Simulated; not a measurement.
# BK2O6H4, PBEsol: a self-consistent calculation at fixed positions

Program: an electronic-structure code (development build), plane waves with its own PAW datasets. The cell is a known structure type with other elements put in, at an estimated volume. It was generated, and needn't be a real material.

## Input

Lengths are in Å, energies in eV and positions fractional. Keys for the starting density, mixing and convergence are left out.

```yaml
crystal:
  lattice:
    - [0.0, 5.52822, 0.0]
    - [5.52822, 0.0, 0.0]
    - [2.76411, 2.76411, -4.66013]
  atoms:
    - { symbol: B, position: [0.5, 0.5, 0.0] }
    - { symbol: K, position: [0.25, 0.75, 0.5] }
    - { symbol: K, position: [0.75, 0.25, 0.5] }
    - { symbol: O, position: [0.3147, 0.3147, 0.3706] }
    - { symbol: O, position: [0.6853, 0.6853, 0.6294] }
    - { symbol: O, position: [0.752, 0.752, 0.0] }
    - { symbol: O, position: [0.752, 0.248, 0.0] }
    - { symbol: O, position: [0.248, 0.248, 0.0] }
    - { symbol: O, position: [0.248, 0.752, 0.0] }
    - { symbol: H, position: [0.874797, 0.874797, 0.0] }
    - { symbol: H, position: [0.874797, 0.125203, 0.0] }
    - { symbol: H, position: [0.125203, 0.125203, 0.0] }
    - { symbol: H, position: [0.125203, 0.874797, 0.0] }
kpoints:
  mp_grid: { grid: [4, 4, 4], shift: [0.0, 0.0, 0.5] }
magnetization:
  spin_polarized: false
scf:
  occupations: { method: fermi_dirac }
  lower_state_search: "off"
hamiltonian:
  pseudopotentials: { kind: paw }
  xc: pbesol
basis:
  ecutwfc: 420
```

## Result

- Free energy: -6603.6894 eV per cell, -507.9761 eV per atom (its zero depends on the PAW datasets)
- Energy extrapolated to zero smearing: -6603.5357 eV per cell
- Valence electrons: 61
- k-points at the start of the run: 11
- Spin: not polarised

Electrons near each atom are the smooth valence density's integral over a sphere (radii in Å: B 1.15, K 1.40, O 0.95, H 0.66). The spheres may overlap, only waves up to 11 Å⁻¹ are summed, and the values aren't ionic charges.

| Atom | Electrons |
|---|---|
| B 1 | 2.42 |
| K 2 | 7.85 |
| K 3 | 7.85 |
| O 4 | 5.40 |
| O 5 | 5.40 |
| O 6 | 5.68 |
| O 7 | 5.68 |
| O 8 | 5.68 |
| O 9 | 5.68 |
| H 10 | 1.10 |
| H 11 | 1.10 |
| H 12 | 1.10 |
| H 13 | 1.10 |

Long-wave Fourier components of the smooth valence density, as its integral over the cell times exp(-iG·r), in electrons:

| h k l | d, Å | Re | Im |
|---|---|---|---|
| 0 1 0 | 4.755 | -3.84 | 0.00 |
| 0 1 1 | 4.755 | -3.84 | 0.00 |
| 1 0 0 | 4.755 | -3.84 | 0.00 |
| 1 0 1 | 4.755 | -3.84 | 0.00 |
| 0 0 1 | 4.660 | 5.16 | 0.00 |
| 1 1 1 | 3.909 | 0.35 | 0.00 |
| 1 -1 0 | 3.909 | 0.35 | 0.00 |
| 1 1 0 | 2.995 | 5.92 | 0.00 |
| 1 1 2 | 2.995 | 5.92 | 0.00 |
| 1 -1 1 | 2.995 | 5.92 | 0.00 |
| 1 -1 -1 | 2.995 | 5.92 | 0.00 |
| 0 2 1 | 2.764 | 1.60 | 0.00 |
| 2 0 1 | 2.764 | 1.60 | 0.00 |
| 0 1 2 | 2.708 | 8.48 | 0.00 |

This state isn't known to be the ground state.
